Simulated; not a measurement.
# Ga2Ti2Fe4, a composed functional: a self-consistent calculation at fixed positions

Program: an electronic-structure code (development build), plane waves with its own PAW datasets. The cell is a slab in vacuum. It was generated, and needn't be a real material.

## Input

Lengths are in Å, energies in eV and positions fractional. Keys for the starting density, mixing and convergence are left out.

```yaml
crystal:
  lattice:
    - [6.115649, 0.0, 0.0]
    - [0.110384, -4.21629, 0.0]
    - [0.0, 0.0, 15.700186]
  atoms:
    - { symbol: Ga, position: [0.240602, 0.757324, 0.06324] }
    - { symbol: Ga, position: [0.7735, 0.232063, 0.19949] }
    - { symbol: Ti, position: [0.75256, 0.737563, 0.064521] }
    - { symbol: Ti, position: [0.279136, 0.231119, 0.204385] }
    - { symbol: Fe, position: [0.512703, 0.257642, 0.07373] }
    - { symbol: Fe, position: [0.0355, 0.723382, 0.201697] }
    - { symbol: Fe, position: [0.998322, 0.234888, 0.067709] }
    - { symbol: Fe, position: [0.523221, 0.73193, 0.194717] }
kpoints:
  mp_grid: { grid: [3, 4, 1], shift: [0.5, 0.0, 0.0] }
magnetization:
  spin_polarized: false
scf:
  occupations: { method: fermi_dirac }
  lower_state_search: "off"
hamiltonian:
  pseudopotentials: { kind: paw }
  xc: { exchange: rpw86, correlation: pbe }
basis:
  ecutwfc: 420
```

## Result

- Free energy: -30686.5224 eV per cell, -3835.8153 eV per atom (its zero depends on the PAW datasets)
- Energy extrapolated to zero smearing: -30686.2485 eV per cell
- Valence electrons: 114
- k-points at the start of the run: 7
- Spin: not polarised

Electrons near each atom are the smooth valence density's integral over a sphere (radii in Å: Ga 1.40, Ti 1.40, Fe 1.40). The spheres may overlap, only waves up to 11 Å⁻¹ are summed, and the values aren't ionic charges.

| Atom | Electrons |
|---|---|
| Ga 1 | 12.12 |
| Ga 2 | 12.18 |
| Ti 3 | 10.92 |
| Ti 4 | 10.91 |
| Fe 5 | 15.63 |
| Fe 6 | 15.54 |
| Fe 7 | 15.59 |
| Fe 8 | 15.63 |

Long-wave Fourier components of the smooth valence density, as the integral over the cell of the density times exp(-iG·r), in electrons:

| h k l | d, Å | Re | Im |
|---|---|---|---|
| 0 0 1 | 15.700 | 68.4 | -76.4 |
| 0 0 2 | 7.850 | -7.93 | -71.7 |
| 1 0 0 | 6.114 | 0.53 | 0.28 |
| 1 0 1 | 5.697 | 0.80 | 0.59 |
| 0 0 3 | 5.233 | -26.2 | -18.6 |
| 1 0 2 | 4.823 | 1.97 | 0.74 |
| 1 0 -2 | 4.823 | 0.03 | -1.49 |
| 0 1 0 | 4.216 | -1.08 | -0.11 |
| 0 1 1 | 4.072 | 2.57 | -2.19 |
| 0 1 -1 | 4.072 | -2.80 | -4.68 |
| 1 0 3 | 3.976 | 3.17 | -0.93 |
| 1 0 -3 | 3.976 | 2.47 | -2.41 |
| 0 0 4 | 3.925 | 7.08 | -1.51 |
| 0 1 2 | 3.714 | -0.23 | -7.50 |

This state isn't known to be the ground state. Spin polarisation was switched off, and a magnetic state may lie much lower.
